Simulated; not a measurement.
# Ga2Sc2S8Na, PBE: a self-consistent calculation at fixed positions

Program: an electronic-structure code (development build), plane waves with its own PAW datasets. The cell is a crystal's, with a point defect. It was generated, and needn't be a real material.

## Input

Lengths are in Å, energies in eV and positions fractional. Keys for the starting density, mixing and convergence are left out.

```yaml
crystal:
  lattice:
    - [3.834378, 6.666461, -0.032407]
    - [-3.867943, 6.68584, -0.014565]
    - [-0.01429, -0.021721, 6.165717]
  atoms:
    - { symbol: Ga, position: [0.645051, 0.66947, 0.402992] }
    - { symbol: Ga, position: [0.320346, 0.336158, 0.5999] }
    - { symbol: Sc, position: [0.504902, 0.505928, 0.992795] }
    - { symbol: Sc, position: [0.480503, 0.011889, 0.995188] }
    - { symbol: S, position: [0.674989, 0.673474, 0.766739] }
    - { symbol: S, position: [0.323535, 0.310794, 0.224384] }
    - { symbol: S, position: [0.373868, 0.802294, 0.24563] }
    - { symbol: S, position: [0.81913, 0.354628, 0.2474] }
    - { symbol: S, position: [0.825188, 0.822174, 0.220924] }
    - { symbol: S, position: [0.188379, 0.162427, 0.73245] }
    - { symbol: S, position: [0.18146, 0.635341, 0.771446] }
    - { symbol: S, position: [0.649832, 0.174484, 0.723313] }
    - { symbol: Na, position: [0.013348, 0.976822, 0.510324] }
kpoints:
  mp_grid: { grid: [3, 3, 3], shift: [0.0, 0.0, 0.5] }
magnetization:
  spin_polarized: true
scf:
  occupations: { method: gaussian, width: 0.0579 }
hamiltonian:
  pseudopotentials: { kind: paw }
  xc: pbe
total_charge: -1
basis:
  ecutwfc: 420
```

## Result

- Free energy: -20547.3964 eV per cell, -1580.5690 eV per atom (its zero depends on the PAW datasets)
- Energy extrapolated to zero smearing: -20547.3902 eV per cell
- Valence electrons: 106
- k-points at the start of the run: 14
- Spin: collinear
- Total spin moment of the cell: about 2.0 μB

Electrons near each atom are the smooth valence density's integral over a sphere (radii in Å: Ga 1.40, Sc 1.40, S 1.32, Na 1.40). The spheres may overlap, only waves up to 11 Å⁻¹ are summed, and the values aren't ionic charges. The spin moments are the program's own, from other spheres that don't overlap.

| Atom | Electrons | Spin moment, μB |
|---|---|---|
| Ga 1 | 12.52 | 0.00 |
| Ga 2 | 12.40 | 0.00 |
| Sc 3 | 9.50 | -0.01 |
| Sc 4 | 9.57 | -0.01 |
| S 5 | 5.32 | 0.12 |
| S 6 | 5.32 | 0.15 |
| S 7 | 5.60 | 0.01 |
| S 8 | 5.24 | 0.23 |
| S 9 | 5.15 | 0.40 |
| S 10 | 5.36 | 0.14 |
| S 11 | 5.31 | 0.14 |
| S 12 | 5.33 | 0.06 |
| Na 13 | 8.29 | 0.00 |

Long-wave Fourier components of the smooth valence density, as its integral over the cell times exp(-iG·r), in electrons:

| h k l | d, Å | Re | Im |
|---|---|---|---|
| 0 1 0 | 6.686 | -5.57 | 1.10 |
| 1 1 0 | 6.676 | -6.48 | -1.85 |
| 1 0 0 | 6.657 | -25.5 | -2.58 |
| 0 0 1 | 6.166 | -6.77 | 1.46 |
| 1 1 -1 | 4.545 | 12.5 | 0.67 |
| 1 0 -1 | 4.541 | -26.5 | -0.50 |
| 0 1 1 | 4.534 | 11.7 | 0.75 |
| 0 1 -1 | 4.532 | -11.5 | -0.15 |
| 1 1 1 | 4.514 | -13.0 | -0.07 |
| 1 0 1 | 4.507 | -2.41 | 1.67 |
| 1 2 0 | 3.862 | 12.2 | 4.48 |
| 1 -1 0 | 3.851 | 27.6 | -0.23 |
| 2 1 0 | 3.845 | 27.0 | 7.33 |
| 0 2 0 | 3.343 | -2.30 | -0.72 |

This state isn't known to be the ground state.
